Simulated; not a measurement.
# Ca2NiTeN2, r2SCAN: a self-consistent calculation at fixed positions

Program: an electronic-structure code (development build), plane waves with its own PAW datasets. The cell is a crystal's, with a point defect. It was generated, and needn't be a real material.

## Input

Lengths are in Å, energies in eV and positions fractional. Keys for the starting density, mixing and convergence are left out.

```yaml
crystal:
  lattice:
    - [3.675364, -0.01375, -0.036751]
    - [-0.01375, 3.866278, 0.100514]
    - [-0.071941, 0.196756, 7.546169]
  atoms:
    - { symbol: Ca, position: [0.016592, 0.983269, 0.245061] }
    - { symbol: Ca, position: [0.955464, 0.083668, 0.765904] }
    - { symbol: Ni, position: [0.490559, 0.44159, 0.029561] }
    - { symbol: Te, position: [0.510365, 0.552207, 0.470147] }
    - { symbol: "N", position: [0.978299, 0.516278, 0.989676] }
    - { symbol: "N", position: [0.53549, 0.046714, 0.491465] }
kpoints:
  mp_grid: { grid: [5, 5, 3], shift: [0.5, 0.0, 0.0] }
magnetization:
  spin_polarized: false
scf:
  occupations: { method: gaussian, width: 0.0184 }
  lower_state_search: "off"
hamiltonian:
  pseudopotentials: { kind: paw }
  xc: r2scan
basis:
  ecutwfc: 500
```

## Result

- Free energy: -17254.2458 eV per cell, -2875.7076 eV per atom (its zero depends on the PAW datasets)
- Energy extrapolated to zero smearing: -17254.2452 eV per cell
- Valence electrons: 64
- k-points at the start of the run: 38
- Spin: not polarised

Electrons near each atom are the smooth valence density's integral over a sphere (radii in Å: Ca 1.40, Ni 1.38, Te 1.40, N 1.02). The spheres may overlap, only waves up to 11 Å⁻¹ are summed, and the values aren't ionic charges.

| Atom | Electrons |
|---|---|
| Ca 1 | 8.52 |
| Ca 2 | 8.43 |
| Ni 3 | 17.99 |
| Te 4 | 14.64 |
| N 5 | 4.80 |
| N 6 | 5.09 |

Long-wave Fourier components of the smooth valence density, as its integral over the cell times exp(-iG·r), in electrons:

| h k l | d, Å | Re | Im |
|---|---|---|---|
| 0 0 1 | 7.537 | 3.84 | -5.89 |
| 0 1 0 | 3.862 | -12.5 | -5.22 |
| 0 0 2 | 3.769 | 19.1 | 0.48 |
| 1 0 0 | 3.675 | -12.8 | 2.40 |
| 0 1 1 | 3.512 | -6.78 | -4.31 |
| 0 1 -1 | 3.367 | -13.4 | -10.2 |
| 1 0 -1 | 3.329 | 6.40 | -6.39 |
| 1 0 1 | 3.278 | 1.58 | 3.03 |
| 0 1 2 | 2.770 | -30.8 | 1.46 |
| 1 -1 0 | 2.671 | 22.7 | -0.09 |
| 1 0 -2 | 2.657 | -28.4 | -2.37 |
| 1 1 0 | 2.654 | 23.5 | 2.38 |
| 0 1 -2 | 2.630 | -25.2 | -2.28 |
| 1 0 2 | 2.606 | -29.7 | 2.42 |

This state isn't known to be the ground state.
